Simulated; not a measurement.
# In10Ge7Ni4, r2SCAN: a self-consistent calculation at fixed positions

Program: an electronic-structure code (development build), plane waves with its own PAW datasets. The cell is a crystal's, with a point defect. It was generated, and needn't be a real material.

## Input

Lengths are in Å, energies in eV and positions fractional. Keys for the starting density, mixing and convergence are left out.

```yaml
crystal:
  lattice:
    - [0.272523, 8.326917, 0.004332]
    - [7.646758, -1.832952, 0.091886]
    - [2.158709, 0.068786, -6.613882]
  atoms:
    - { symbol: In, position: [0.213873, 0.813196, 0.395313] }
    - { symbol: In, position: [0.715164, 0.801352, 0.405764] }
    - { symbol: In, position: [0.300175, 0.166787, 0.642568] }
    - { symbol: In, position: [0.803635, 0.16644, 0.564498] }
    - { symbol: In, position: [0.179824, 0.718773, 0.912466] }
    - { symbol: In, position: [0.681269, 0.687035, 0.956683] }
    - { symbol: In, position: [0.343085, 0.336492, 0.053472] }
    - { symbol: In, position: [0.854074, 0.28706, 0.073703] }
    - { symbol: In, position: [0.973983, 0.960304, 0.02706] }
    - { symbol: In, position: [0.501465, 0.973907, 0.001423] }
    - { symbol: Ge, position: [0.075052, 0.399926, 0.740328] }
    - { symbol: Ge, position: [0.396753, 0.597862, 0.245268] }
    - { symbol: Ge, position: [0.877572, 0.612617, 0.292759] }
    - { symbol: Ge, position: [0.033058, 0.14654, 0.361096] }
    - { symbol: Ge, position: [0.544971, 0.142941, 0.31572] }
    - { symbol: Ge, position: [0.502488, 0.891738, 0.686893] }
    - { symbol: Ge, position: [0.977329, 0.870382, 0.672406] }
    - { symbol: Ni, position: [0.067954, 0.450872, 0.342083] }
    - { symbol: Ni, position: [0.602676, 0.44991, 0.363812] }
    - { symbol: Ni, position: [0.371964, 0.552796, 0.660655] }
    - { symbol: Ni, position: [0.872842, 0.577489, 0.621404] }
kpoints:
  mp_grid: { grid: [3, 3, 3], shift: [0.5, 0.5, 0.0] }
magnetization:
  spin_polarized: false
scf:
  occupations: { method: fermi_dirac }
  lower_state_search: "off"
hamiltonian:
  pseudopotentials: { kind: paw }
  xc: r2scan
basis:
  ecutwfc: 500
```

## Result

- Free energy: -109612.9422 eV per cell, -5219.6639 eV per atom (its zero depends on the PAW datasets)
- Energy extrapolated to zero smearing: -109612.7623 eV per cell
- Valence electrons: 300
- k-points at the start of the run: 14
- Spin: not polarised

Electrons near each atom are the smooth valence density's integral over a sphere (radii in Å: In 1.40, Ge 1.40, Ni 1.38). The spheres may overlap, only waves up to 11 Å⁻¹ are summed, and the values aren't ionic charges.

| Atom | Electrons |
|---|---|
| In 1 | 11.38 |
| In 2 | 11.58 |
| In 3 | 11.39 |
| In 4 | 11.54 |
| In 5 | 11.47 |
| In 6 | 11.44 |
| In 7 | 11.41 |
| In 8 | 11.45 |
| In 9 | 11.48 |
| In 10 | 11.53 |
| Ge 11 | 12.92 |
| Ge 12 | 13.00 |
| Ge 13 | 13.46 |
| Ge 14 | 13.22 |
| Ge 15 | 12.92 |
| Ge 16 | 13.04 |
| Ge 17 | 13.12 |
| Ni 18 | 17.73 |
| Ni 19 | 17.67 |
| Ni 20 | 17.34 |
| Ni 21 | 17.75 |

Long-wave Fourier components of the smooth valence density, as its integral over the cell times exp(-iG·r), in electrons:

| h k l | d, Å | Re | Im |
|---|---|---|---|
| 1 0 0 | 8.133 | 13.7 | 2.97 |
| 0 1 0 | 7.352 | -32.7 | 15.7 |
| 0 0 1 | 6.639 | -41.4 | -13.5 |
| 1 -1 0 | 6.155 | -1.98 | 10.7 |
| 0 1 1 | 5.876 | -1.89 | 17.5 |
| 1 0 1 | 5.365 | 5.83 | -3.01 |
| 1 -1 -1 | 5.005 | 11.1 | 8.61 |
| 1 1 0 | 4.948 | -12.8 | 1.05 |
| 1 0 -1 | 4.947 | -26.4 | -14.6 |
| 1 1 1 | 4.553 | -0.17 | -10.4 |
| 0 1 -1 | 4.327 | 36.9 | -12.3 |
| 1 -1 1 | 4.144 | -7.02 | 6.67 |
| 2 0 0 | 4.067 | 33.3 | 19.0 |
| 2 -1 0 | 3.937 | 20.7 | -1.90 |

This state isn't known to be the ground state.
